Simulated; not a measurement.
# STl, Hartree-Fock: a self-consistent calculation at fixed positions

Program: an electronic-structure code (development build), plane waves with its own PAW datasets. The cell is a known structure type with other elements put in, at an estimated volume. It was generated, and needn't be a real material.

## Input

Lengths are in Å, energies in eV and positions fractional. Keys for the starting density, mixing and convergence are left out.

```yaml
crystal:
  lattice:
    - [0.0, 2.86873, 2.86873]
    - [2.86873, 0.0, 2.86873]
    - [2.86873, 2.86873, 0.0]
  atoms:
    - { symbol: S, position: [0.5, 0.5, 0.5] }
    - { symbol: Tl, position: [0.0, 0.0, 0.0] }
kpoints:
  mp_grid: { grid: [3, 3, 3], shift: [0, 0, 0] }
magnetization:
  spin_polarized: false
scf:
  occupations: { method: fermi_dirac, width: 0.1243 }
hamiltonian:
  pseudopotentials: { kind: paw }
  xc: hf
basis:
  ecutwfc: 420
```

## Result

The hybrid ran on the mesh above. Its free energy and density were then corrected to a 5×5×5 mesh, by adding the change that a PBE run showed between the two meshes.

- Free energy: -12198.3283 eV per cell, -6099.1642 eV per atom (its zero depends on the PAW datasets)
- Valence electrons: 19
- k-points at the start of the run: 4
- Spin: not polarised

Electrons near each atom are the smooth valence density's integral over a sphere (radii in Å: S 1.32, Tl 1.40). The spheres may overlap, only waves up to 11 Å⁻¹ are summed, and the values aren't ionic charges.

| Atom | Electrons |
|---|---|
| S 1 | 5.30 |
| Tl 2 | 11.12 |

Long-wave Fourier components of the smooth valence density, as its integral over the cell times exp(-iG·r), in electrons:

| h k l | d, Å | Re | Im |
|---|---|---|---|
| 0 0 1 | 3.312 | 4.50 | 0.00 |
| 0 1 0 | 3.312 | 4.50 | 0.00 |
| 1 0 0 | 3.312 | 4.50 | 0.00 |
| 1 1 1 | 3.312 | 4.50 | 0.00 |
| 0 1 1 | 2.869 | 9.04 | 0.00 |
| 1 0 1 | 2.869 | 9.04 | 0.00 |
| 1 1 0 | 2.869 | 9.04 | 0.00 |
| 0 1 -1 | 2.029 | 4.79 | 0.00 |
| 1 0 -1 | 2.029 | 4.79 | 0.00 |
| 1 1 2 | 2.029 | 4.79 | 0.00 |
| 1 2 1 | 2.029 | 4.79 | 0.00 |
| 1 -1 0 | 2.029 | 4.79 | 0.00 |
| 2 1 1 | 2.029 | 4.79 | 0.00 |
| 1 1 -1 | 1.730 | 2.66 | 0.00 |

A later search on this cell and these settings reached a state 154 meV per atom lower, so the state above isn't the ground state.
